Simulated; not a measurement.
# O2Tm2Se, r2SCAN with spin-orbit coupling: a self-consistent calculation at fixed positions

Program: an electronic-structure code (development build), plane waves with its own PAW datasets. The cell is a known structure type with other elements put in, at an estimated volume. It was generated, and needn't be a real material.

## Input

Lengths are in Å, energies in eV and positions fractional. Keys for the starting density, mixing and convergence are left out.

```yaml
crystal:
  lattice:
    - [3.966281, 0.0, 0.0]
    - [-1.983141, 3.434903, 0.0]
    - [0.0, 0.0, 6.79724]
  atoms:
    - { symbol: O, position: [0.6667, 0.3333, 0.6287] }
    - { symbol: O, position: [0.3333, 0.6667, 0.3713] }
    - { symbol: Tm, position: [0.66667, 0.33333, 0.27929], spin: 2, spin_axis: [0.0, 0.0, 1.0] }
    - { symbol: Tm, position: [0.33333, 0.66667, 0.72071], spin: -2, spin_axis: [0.0, 0.0, 1.0] }
    - { symbol: Se, position: [0.0, 0.0, 0.0] }
kpoints:
  mp_grid: { grid: [5, 5, 3], shift: [0.0, 0.0, 0.0] }
magnetization:
  noncollinear: true
  spin_orbit: true
scf:
  occupations: { method: fermi_dirac }
hamiltonian:
  pseudopotentials: { kind: paw_fr }
  xc: r2scan
basis:
  ecutwfc: 500
```

## Result

- Free energy: -32422.2718 eV per cell, -6484.4544 eV per atom (its zero depends on the PAW datasets)
- Energy extrapolated to zero smearing: -32422.2524 eV per cell
- Valence electrons: 74
- k-points at the start of the run: 40
- Spin: spinor wavefunctions
- Total spin moment of the cell: about (0.0, 0.0, 0.0) μB

Electrons near each atom are the smooth valence density's integral over a sphere (radii in Å: O 0.95, Tm 1.40, Se 1.40). The spheres may overlap, only waves up to 11 Å⁻¹ are summed, and the values aren't ionic charges. The spin moments are the program's own, under a smooth weight round each atom that overlaps its neighbours', so an atom can show some of a neighbour's spin and they needn't add up to the total.

| Atom | Electrons | Spin moment (x, y, z), μB |
|---|---|---|
| O 1 | 5.66 | 0.00, 0.00, -0.02 |
| O 2 | 5.66 | 0.00, 0.00, 0.02 |
| Tm 3 | 20.61 | 0.00, 0.00, 1.81 |
| Tm 4 | 20.61 | 0.00, 0.00, -1.81 |
| Se 5 | 15.19 | 0.00, 0.00, 0.00 |

Long-wave Fourier components of the smooth valence density, as the integral over the cell of the density times exp(-iG·r), in electrons:

| h k l | d, Å | Re | Im |
|---|---|---|---|
| 0 0 1 | 6.797 | -0.80 | 0.00 |
| 0 1 0 | 3.435 | -9.85 | 0.00 |
| 1 0 0 | 3.435 | -9.85 | 0.00 |
| 1 -1 0 | 3.435 | -9.86 | 0.00 |
| 0 0 2 | 3.399 | -19.7 | 0.00 |
| 0 1 1 | 3.066 | -3.77 | 0.00 |
| 0 1 -1 | 3.066 | 38.3 | 0.00 |
| 1 0 1 | 3.066 | 38.3 | 0.00 |
| 1 0 -1 | 3.066 | -3.77 | 0.00 |
| 1 -1 1 | 3.066 | -3.77 | 0.00 |
| 1 -1 -1 | 3.066 | 38.3 | 0.00 |
| 0 1 2 | 2.416 | 23.9 | 0.00 |
| 0 1 -2 | 2.416 | 20.2 | 0.00 |
| 1 0 2 | 2.416 | 20.2 | 0.00 |

This state isn't known to be the ground state. An open f shell has many self-consistent states, and a run often ends in a higher one.
